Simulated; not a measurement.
# Te, HSE06: a self-consistent calculation at fixed positions

Program: an electronic-structure code (development build), plane waves with its own PAW datasets. The system is an isolated atom, molecule or cluster in a periodic box.

## Input

Lengths are in Å, energies in eV and positions fractional. Keys for the starting density, mixing and convergence are left out.

```yaml
crystal:
  lattice:
    - [10.773876, 0.0, 0.0]
    - [0.0, 11.072554, 0.0]
    - [0.0, 0.0, 10.446977]
  atoms:
    - { symbol: Te, position: [0.5, 0.5, 0.5], spin: 2.0 }
kpoints:
  mp_grid: { grid: [1, 1, 1], shift: [0, 0, 0] }
magnetization:
  spin_polarized: true
scf:
  occupations: { method: fermi_dirac }
hamiltonian:
  pseudopotentials: { kind: paw }
  xc: hse06
basis:
  ecutwfc: 420
```

## Result

- Free energy: -6982.1347 eV per cell, -6982.1347 eV per atom (its zero depends on the PAW datasets)
- Energy extrapolated to zero smearing: -6982.1340 eV per cell
- Valence electrons: 16
- k-points at the start of the run: 1
- Spin: collinear
- Total spin moment of the cell: about 2.0 μB

Electrons near each atom are the smooth valence density's integral over a sphere (radii in Å: Te 1.40). The spheres may overlap, only waves up to 11 Å⁻¹ are summed, and the values aren't ionic charges. The spin moments are the program's own, from other spheres that don't overlap.

| Atom | Electrons | Spin moment, μB |
|---|---|---|
| Te 1 | 13.83 | 2.00 |

Long-wave Fourier components of the smooth valence density, as its integral over the cell times exp(-iG·r), in electrons:

| h k l | d, Å | Re | Im |
|---|---|---|---|
| 0 1 0 | 11.073 | -15.1 | 0.00 |
| 1 0 0 | 10.774 | -15.2 | 0.00 |
| 0 0 1 | 10.447 | -15.2 | 0.00 |
| 1 1 0 | 7.722 | 14.5 | 0.00 |
| 1 -1 0 | 7.722 | 14.5 | 0.00 |
| 0 1 1 | 7.599 | 14.4 | 0.00 |
| 0 1 -1 | 7.599 | 14.4 | 0.00 |
| 1 0 1 | 7.500 | 14.5 | 0.00 |
| 1 0 -1 | 7.500 | 14.5 | 0.00 |
| 1 1 1 | 6.210 | -13.8 | 0.00 |
| 1 1 -1 | 6.210 | -13.8 | 0.00 |
| 1 -1 1 | 6.210 | -13.8 | 0.00 |
| 1 -1 -1 | 6.210 | -13.8 | 0.00 |
| 0 2 0 | 5.536 | 13.0 | 0.00 |

This state isn't known to be the ground state.
